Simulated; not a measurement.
# Te4K4Mn2, a composed functional: a self-consistent calculation at fixed positions

Program: an electronic-structure code (development build), plane waves with its own PAW datasets. The cell is strained, with displaced atoms. It was generated, and needn't be a real material.

## Input

Lengths are in Å, energies in eV and positions fractional. Keys for the starting density, mixing and convergence are left out.

```yaml
crystal:
  lattice:
    - [0.004629, 0.103312, 6.779264]
    - [7.397378, 0.023035, 0.005036]
    - [3.718099, 6.934504, -3.281104]
  atoms:
    - { symbol: Te, position: [0.877731, 0.324266, 0.778639] }
    - { symbol: Te, position: [0.113636, 0.6997, 0.213689] }
    - { symbol: Te, position: [0.608619, 0.124281, 0.234084] }
    - { symbol: Te, position: [0.38698, 0.880932, 0.760224] }
    - { symbol: K, position: [0.133945, 0.196658, 0.288926] }
    - { symbol: K, position: [0.862094, 0.839216, 0.705033] }
    - { symbol: K, position: [0.325878, 0.47227, 0.707608] }
    - { symbol: K, position: [0.644906, 0.523316, 0.298528] }
    - { symbol: Mn, position: [0.262799, 0.985568, 0.016608] }
    - { symbol: Mn, position: [0.752011, 0.024386, 0.012019] }
kpoints:
  mp_grid: { grid: [3, 3, 3], shift: [0.0, 0.5, 0.5] }
magnetization:
  spin_polarized: false
scf:
  occupations: { method: fermi_dirac }
  lower_state_search: "off"
hamiltonian:
  pseudopotentials: { kind: paw }
  xc: { exchange: { slater: 0.37, rpbe: 0.63 }, correlation: pbe }
basis:
  ecutwfc: 420
```

## Result

- Free energy: -41440.8475 eV per cell, -4144.0847 eV per atom (its zero depends on the PAW datasets)
- Energy extrapolated to zero smearing: -41440.5797 eV per cell
- Valence electrons: 130
- k-points at the start of the run: 14
- Spin: not polarised

Electrons near each atom are the smooth valence density's integral over a sphere (radii in Å: Te 1.40, K 1.40, Mn 1.40). The spheres may overlap, only waves up to 11 Å⁻¹ are summed, and the values aren't ionic charges.

| Atom | Electrons |
|---|---|
| Te 1 | 14.13 |
| Te 2 | 14.16 |
| Te 3 | 14.12 |
| Te 4 | 14.08 |
| K 5 | 7.85 |
| K 6 | 7.85 |
| K 7 | 7.85 |
| K 8 | 7.85 |
| Mn 9 | 14.05 |
| Mn 10 | 14.04 |

Long-wave Fourier components of the smooth valence density, as its integral over the cell times exp(-iG·r), in electrons:

| h k l | d, Å | Re | Im |
|---|---|---|---|
| 0 0 1 | 6.972 | 27.4 | -2.22 |
| 0 1 1 | 6.551 | 24.2 | -3.16 |
| 0 1 0 | 6.518 | 28.4 | -1.31 |
| 1 0 0 | 6.169 | -0.01 | -0.33 |
| 1 0 -1 | 6.024 | 1.00 | -1.00 |
| 1 1 0 | 5.000 | 8.35 | 0.48 |
| 1 -1 -1 | 4.994 | 2.31 | 0.20 |
| 1 1 1 | 4.115 | 26.0 | -0.80 |
| 1 -1 0 | 4.095 | -28.0 | -0.66 |
| 1 -1 -2 | 4.025 | 22.9 | -1.53 |
| 1 1 -1 | 4.013 | -18.8 | 1.66 |
| 0 1 2 | 3.947 | 30.6 | -6.13 |
| 0 1 -1 | 3.925 | 28.7 | 1.90 |
| 1 0 1 | 3.889 | 1.10 | 0.48 |

This state isn't known to be the ground state.
